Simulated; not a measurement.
# Au6Sm6In6, a composed functional: a self-consistent calculation at fixed positions

Program: an electronic-structure code (development build), plane waves with its own PAW datasets. The cell is a crystal's, with a point defect. It was generated, and needn't be a real material.

## Input

Lengths are in Å, energies in eV and positions fractional. Keys for the starting density, mixing and convergence are left out.

```yaml
crystal:
  lattice:
    - [3.831928, 6.840653, -0.019044]
    - [-4.139406, 7.018175, 0.038746]
    - [-0.060561, 0.01192, 7.918934]
  atoms:
    - { symbol: Au, position: [0.328734, 0.341584, 0.997169] }
    - { symbol: Sm, position: [0.331984, 0.326579, 0.502502] }
    - { symbol: Au, position: [0.66611, 0.674017, 0.995593] }
    - { symbol: Au, position: [0.653073, 0.672111, 0.498988] }
    - { symbol: In, position: [0.243391, 0.75257, 0.999088] }
    - { symbol: In, position: [0.239823, 0.763126, 0.498738] }
    - { symbol: In, position: [0.761521, 0.000104, 0.007095] }
    - { symbol: In, position: [0.757032, 0.994376, 0.504695] }
    - { symbol: In, position: [0.007225, 0.239468, 0.996483] }
    - { symbol: In, position: [0.996653, 0.243056, 0.497118] }
    - { symbol: Sm, position: [0.59168, 0.413171, 0.249529] }
    - { symbol: Sm, position: [0.59666, 0.403961, 0.744653] }
    - { symbol: Sm, position: [0.418679, 0.009096, 0.249865] }
    - { symbol: Sm, position: [0.419389, 0.994493, 0.753157] }
    - { symbol: Au, position: [0.991207, 0.587148, 0.246183] }
    - { symbol: Sm, position: [0.983698, 0.586596, 0.755033] }
    - { symbol: Au, position: [0.998281, 0.995494, 0.258409] }
    - { symbol: Au, position: [0.003581, 0.00157, 0.755216] }
kpoints:
  mp_grid: { grid: [3, 3, 3], shift: [0.0, 0.5, 0.0] }
magnetization:
  spin_polarized: false
scf:
  occupations: { method: fermi_dirac }
  lower_state_search: "off"
hamiltonian:
  pseudopotentials: { kind: paw }
  xc:
    exchange: { pbe: { weight: 1.0, kappa: 0.833, mu: 0.2386 } }
    correlation: { pbe: { weight: 1.0, beta: 0.0425 } }
basis:
  ecutwfc: 420
```

## Result

- Free energy: -162617.1511 eV per cell, -9034.2862 eV per atom (its zero depends on the PAW datasets)
- Energy extrapolated to zero smearing: -162615.0501 eV per cell
- Valence electrons: 288
- k-points at the start of the run: 14
- Spin: not polarised

Electrons near each atom are the smooth valence density's integral over a sphere (radii in Å: Au 1.40, Sm 1.40, In 1.40). The spheres may overlap, only waves up to 11 Å⁻¹ are summed, and the values aren't ionic charges.

| Atom | Electrons |
|---|---|
| Au 1 | 17.85 |
| Sm 2 | 13.98 |
| Au 3 | 17.88 |
| Au 4 | 17.87 |
| In 5 | 11.50 |
| In 6 | 11.56 |
| In 7 | 11.53 |
| In 8 | 11.59 |
| In 9 | 11.51 |
| In 10 | 11.57 |
| Sm 11 | 13.72 |
| Sm 12 | 13.73 |
| Sm 13 | 13.74 |
| Sm 14 | 13.75 |
| Au 15 | 17.68 |
| Sm 16 | 13.73 |
| Au 17 | 18.01 |
| Au 18 | 18.03 |

Long-wave Fourier components of the smooth valence density, as the integral over the cell of the density times exp(-iG·r), in electrons:

| h k l | d, Å | Re | Im |
|---|---|---|---|
| 0 0 1 | 7.918 | 3.58 | -2.56 |
| 0 1 0 | 7.041 | 5.86 | 5.12 |
| 1 1 0 | 6.924 | 2.02 | -2.48 |
| 1 0 0 | 6.776 | 10.2 | 5.56 |
| 0 1 1 | 5.299 | -1.54 | 0.94 |
| 0 1 -1 | 5.224 | -5.71 | -4.68 |
| 1 1 1 | 5.219 | 0.52 | 7.65 |
| 1 1 -1 | 5.206 | -7.65 | 1.97 |
| 1 0 -1 | 5.177 | 0.28 | 0.27 |
| 1 0 1 | 5.119 | 0.38 | -7.23 |
| 1 2 0 | 4.073 | 41.1 | -8.55 |
| 1 -1 0 | 3.982 | 35.6 | -7.47 |
| 0 0 2 | 3.959 | 12.5 | 2.85 |
| 2 1 0 | 3.919 | 35.6 | 7.05 |

This state isn't known to be the ground state. Spin polarisation was switched off, and a magnetic state may lie much lower.
